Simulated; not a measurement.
# ReMgSr2O6, PBE +U: a self-consistent calculation at fixed positions

Program: an electronic-structure code (development build), plane waves with its own PAW datasets. The cell is a known structure type with other elements put in, at an estimated volume. It was generated, and needn't be a real material.

## Input

Lengths are in Å, energies in eV and positions fractional. Keys for the starting density, mixing and convergence are left out.

```yaml
crystal:
  lattice:
    - [0.0, 4.00797274, 4.00797274]
    - [4.00797274, 0.0, 4.00797274]
    - [4.00797274, 4.00797274, 0.0]
  symmetry: { detect: false, time_reversal: true }
  atoms:
    - { symbol: Re, position: [0.0, 0.0, 0.0], spin: 1.0 }
    - { symbol: Mg, position: [0.5, 0.5, 0.5] }
    - { symbol: Sr, position: [0.25, 0.25, 0.25] }
    - { symbol: Sr, position: [0.75, 0.75, 0.75] }
    - { symbol: O, position: [0.76197783, 0.23802217, 0.23802217] }
    - { symbol: O, position: [0.23802217, 0.76197783, 0.76197783] }
    - { symbol: O, position: [0.23802217, 0.76197783, 0.23802217] }
    - { symbol: O, position: [0.76197783, 0.23802217, 0.76197783] }
    - { symbol: O, position: [0.23802217, 0.23802217, 0.76197783] }
    - { symbol: O, position: [0.76197783, 0.76197783, 0.23802217] }
kpoints:
  mp_grid: { grid: [4, 4, 4], shift: [0.0, 0.0, 0.0] }
magnetization:
  spin_polarized: true
scf:
  occupations: { method: fermi_dirac }
hamiltonian:
  pseudopotentials: { kind: paw }
  xc: pbe
  hubbard:
    projectors: all-electron-ortho-atomic
    sites: [{ species: Re, l: d, u_eff: 2.74 }]
basis:
  ecutwfc: 420
```

## Result

- Free energy: -23291.4906 eV per cell, -2329.1491 eV per atom (its zero depends on the PAW datasets)
- Energy extrapolated to zero smearing: -23291.4581 eV per cell
- Valence electrons: 81
- k-points at the start of the run: 36
- Spin: collinear
- Total spin moment of the cell: about 1.0 μB

Electrons near each atom are the smooth valence density's integral over a sphere (radii in Å: Re 1.40, Mg 1.40, Sr 1.40, O 0.95). The spheres may overlap, only waves up to 11 Å⁻¹ are summed, and the values aren't ionic charges. The spin moments are the program's own, from other spheres that don't overlap.

| Atom | Electrons | Spin moment, μB |
|---|---|---|
| Re 1 | 14.81 | 0.48 |
| Mg 2 | 9.57 | 0.00 |
| Sr 3 | 8.00 | 0.01 |
| Sr 4 | 8.00 | 0.01 |
| O 5 | 5.75 | 0.01 |
| O 6 | 5.75 | 0.01 |
| O 7 | 5.75 | 0.01 |
| O 8 | 5.75 | 0.01 |
| O 9 | 5.75 | 0.01 |
| O 10 | 5.75 | 0.01 |

Eigenvalues of the Hubbard occupation matrices (spin up; spin down):

- Re 1 5d: 0.43 0.43 0.54 0.54 0.84; 0.35 0.38 0.38 0.42 0.42

Long-wave Fourier components of the smooth valence density, as its integral over the cell times exp(-iG·r), in electrons:

| h k l | d, Å | Re | Im |
|---|---|---|---|
| 0 0 1 | 4.628 | 5.20 | 0.00 |
| 0 1 0 | 4.628 | 5.19 | 0.00 |
| 1 0 0 | 4.628 | 5.20 | 0.00 |
| 1 1 1 | 4.628 | 5.20 | 0.00 |
| 0 1 1 | 4.008 | 16.3 | 0.00 |
| 1 0 1 | 4.008 | 16.3 | 0.00 |
| 1 1 0 | 4.008 | 16.3 | 0.00 |
| 0 1 -1 | 2.834 | 14.5 | 0.00 |
| 1 0 -1 | 2.834 | 14.6 | 0.00 |
| 1 1 2 | 2.834 | 14.6 | 0.00 |
| 1 2 1 | 2.834 | 14.5 | 0.00 |
| 1 -1 0 | 2.834 | 14.5 | 0.00 |
| 2 1 1 | 2.834 | 14.6 | 0.00 |
| 0 1 2 | 2.417 | -0.79 | 0.00 |

This state isn't known to be the ground state.
